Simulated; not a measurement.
# O2Pt, Hartree-Fock: a self-consistent calculation at fixed positions

Program: an electronic-structure code (development build), plane waves with its own PAW datasets. The cell matches entry 1537410 of the Crystallography Open Database, at 1.010 times its volume per atom.

## Input

Lengths are in Å, energies in eV and positions fractional. Keys for the starting density, mixing and convergence are left out.

```yaml
crystal:
  lattice:
    - [3.110467, 0.0, 0.0]
    - [-1.555234, 2.693745, 0.0]
    - [0.0, 0.0, 4.17505]
  atoms:
    - { symbol: O, position: [0.3333, 0.6667, 0.25] }
    - { symbol: O, position: [0.6667, 0.3333, 0.75] }
    - { symbol: Pt, position: [0.0, 0.0, 0.0] }
kpoints:
  mp_grid: { grid: [4, 4, 3], shift: [0, 0, 0] }
magnetization:
  spin_polarized: false
scf:
  occupations: { method: fermi_dirac, width: 0.0216 }
hamiltonian:
  pseudopotentials: { kind: paw }
  xc: hf
basis:
  ecutwfc: 420
```

## Result

The hybrid ran on the mesh above. Its free energy and density were then corrected to a 7×7×4 mesh, by adding the change that a PBE run showed between the two meshes.

- Free energy: -13505.3875 eV per cell, -4501.7958 eV per atom (its zero depends on the PAW datasets)
- Valence electrons: 30
- k-points at the start of the run: 17
- Spin: not polarised

Electrons near each atom are the smooth valence density's integral over a sphere (radii in Å: O 0.95, Pt 1.40). The spheres may overlap, only waves up to 11 Å⁻¹ are summed, and the values aren't ionic charges.

| Atom | Electrons |
|---|---|
| O 1 | 5.74 |
| O 2 | 5.74 |
| Pt 3 | 16.97 |

Long-wave Fourier components of the smooth valence density, as its integral over the cell times exp(-iG·r), in electrons:

| h k l | d, Å | Re | Im |
|---|---|---|---|
| 0 0 1 | 4.175 | 13.2 | 0.00 |
| 0 1 0 | 2.694 | 5.35 | 0.00 |
| 1 0 0 | 2.694 | 5.35 | 0.00 |
| 1 -1 0 | 2.694 | 5.35 | 0.00 |
| 0 1 1 | 2.264 | 13.8 | 0.00 |
| 0 1 -1 | 2.264 | 1.64 | 0.00 |
| 1 0 1 | 2.264 | 1.64 | 0.00 |
| 1 0 -1 | 2.264 | 13.8 | 0.00 |
| 1 -1 1 | 2.264 | 13.8 | 0.00 |
| 1 -1 -1 | 2.264 | 1.64 | 0.00 |
| 0 0 2 | 2.087 | 0.58 | 0.00 |
| 0 1 2 | 1.650 | 6.33 | 0.00 |
| 0 1 -2 | 1.650 | 6.44 | 0.00 |
| 1 0 2 | 1.650 | 6.44 | 0.00 |

This state isn't known to be the ground state.
